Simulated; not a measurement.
# Sn8O15, PBE: a self-consistent calculation at fixed positions

Program: an electronic-structure code (development build), plane waves with its own PAW datasets. The cell is a crystal's, with a point defect. It was generated, and needn't be a real material.

## Input

Lengths are in Å, energies in eV and positions fractional. Keys for the starting density, mixing and convergence are left out.

```yaml
crystal:
  lattice:
    - [4.74653775, 4.74653775, 0.0]
    - [-4.74653775, 4.74653775, 0.0]
    - [0.0, 0.0, 6.26542982]
  atoms:
    - { symbol: Sn, position: [0.0, 0.012602579, 0.016074718], spin: 0.3333 }
    - { symbol: Sn, position: [0.0, 0.012602579, 0.483925282], spin: 0.3333 }
    - { symbol: Sn, position: [0.5, 0.5, 0.0] }
    - { symbol: Sn, position: [0.5, 0.5, 0.5] }
    - { symbol: Sn, position: [0.5, 0.0, 0.25] }
    - { symbol: Sn, position: [0.5, 0.0, 0.75] }
    - { symbol: Sn, position: [0.0, 0.5, 0.25] }
    - { symbol: Sn, position: [0.0, 0.480405611, 0.75], spin: 0.3333 }
    - { symbol: O, position: [0.304, 0.0, 0.0] }
    - { symbol: O, position: [0.304, 0.0, 0.5] }
    - { symbol: O, position: [0.804, 0.5, 0.0] }
    - { symbol: O, position: [0.804, 0.5, 0.5] }
    - { symbol: O, position: [0.696, 0.0, 0.0] }
    - { symbol: O, position: [0.696, 0.0, 0.5] }
    - { symbol: O, position: [0.196, 0.5, 0.0] }
    - { symbol: O, position: [0.196, 0.5, 0.5] }
    - { symbol: O, position: [0.5, 0.696, 0.25] }
    - { symbol: O, position: [0.5, 0.696, 0.75] }
    - { symbol: O, position: [0.0, 0.196, 0.25] }
    - { symbol: O, position: [0.0, 0.196, 0.75] }
    - { symbol: O, position: [0.5, 0.304, 0.25] }
    - { symbol: O, position: [0.5, 0.304, 0.75] }
    - { symbol: O, position: [0.0, 0.804, 0.25] }
kpoints:
  mp_grid: { grid: [3, 3, 3], shift: [0.0, 0.0, 0.5] }
magnetization:
  spin_polarized: true
scf:
  occupations: { method: fermi_dirac, width: 0.0354 }
hamiltonian:
  pseudopotentials: { kind: paw }
  xc: pbe
basis:
  ecutwfc: 420
total_charge: 1
```

## Result

- Free energy: -56712.4390 eV per cell, -2465.7582 eV per atom (its zero depends on the PAW datasets)
- Energy extrapolated to zero smearing: -56712.4346 eV per cell
- Valence electrons: 201
- k-points at the start of the run: 8
- Spin: collinear

Electrons near each atom are the smooth valence density's integral over a sphere (radii in Å: Sn 1.40, O 0.95). The spheres may overlap, only waves up to 11 Å⁻¹ are summed, and the values aren't ionic charges. The spin moments are the program's own, from other spheres that don't overlap.

| Atom | Electrons | Spin moment, μB |
|---|---|---|
| Sn 1 | 12.80 | 0.01 |
| Sn 2 | 12.80 | 0.01 |
| Sn 3 | 12.79 | 0.00 |
| Sn 4 | 12.79 | 0.00 |
| Sn 5 | 12.80 | 0.00 |
| Sn 6 | 12.79 | 0.00 |
| Sn 7 | 12.79 | 0.00 |
| Sn 8 | 12.79 | 0.00 |
| O 9 | 5.77 | 0.01 |
| O 10 | 5.77 | 0.01 |
| O 11 | 5.77 | 0.01 |
| O 12 | 5.77 | 0.01 |
| O 13 | 5.77 | 0.01 |
| O 14 | 5.77 | 0.01 |
| O 15 | 5.77 | 0.01 |
| O 16 | 5.77 | 0.01 |
| O 17 | 5.78 | 0.00 |
| O 18 | 5.79 | 0.00 |
| O 19 | 5.91 | 0.00 |
| O 20 | 5.81 | 0.02 |
| O 21 | 5.78 | 0.01 |
| O 22 | 5.79 | 0.00 |
| O 23 | 5.78 | 0.01 |

Long-wave Fourier components of the smooth valence density, as its integral over the cell times exp(-iG·r), in electrons:

| h k l | d, Å | Re | Im |
|---|---|---|---|
| 0 1 0 | 6.713 | -1.92 | -8.76 |
| 1 0 0 | 6.713 | -5.88 | 0.00 |
| 0 0 1 | 6.265 | 0.00 | -8.09 |
| 1 1 0 | 4.747 | -1.78 | -8.09 |
| 1 -1 0 | 4.747 | -1.78 | 8.09 |
| 0 1 1 | 4.580 | 6.26 | -3.83 |
| 0 1 -1 | 4.580 | -6.26 | 3.83 |
| 1 0 1 | 4.580 | 0.00 | -7.52 |
| 1 0 -1 | 4.580 | 0.00 | 7.52 |
| 1 1 1 | 3.783 | 5.82 | -3.52 |
| 1 1 -1 | 3.783 | -5.82 | 3.52 |
| 1 -1 1 | 3.783 | -5.82 | -3.52 |
| 1 -1 -1 | 3.783 | 5.82 | 3.52 |
| 0 2 0 | 3.356 | 81.4 | -3.67 |

This state isn't known to be the ground state.
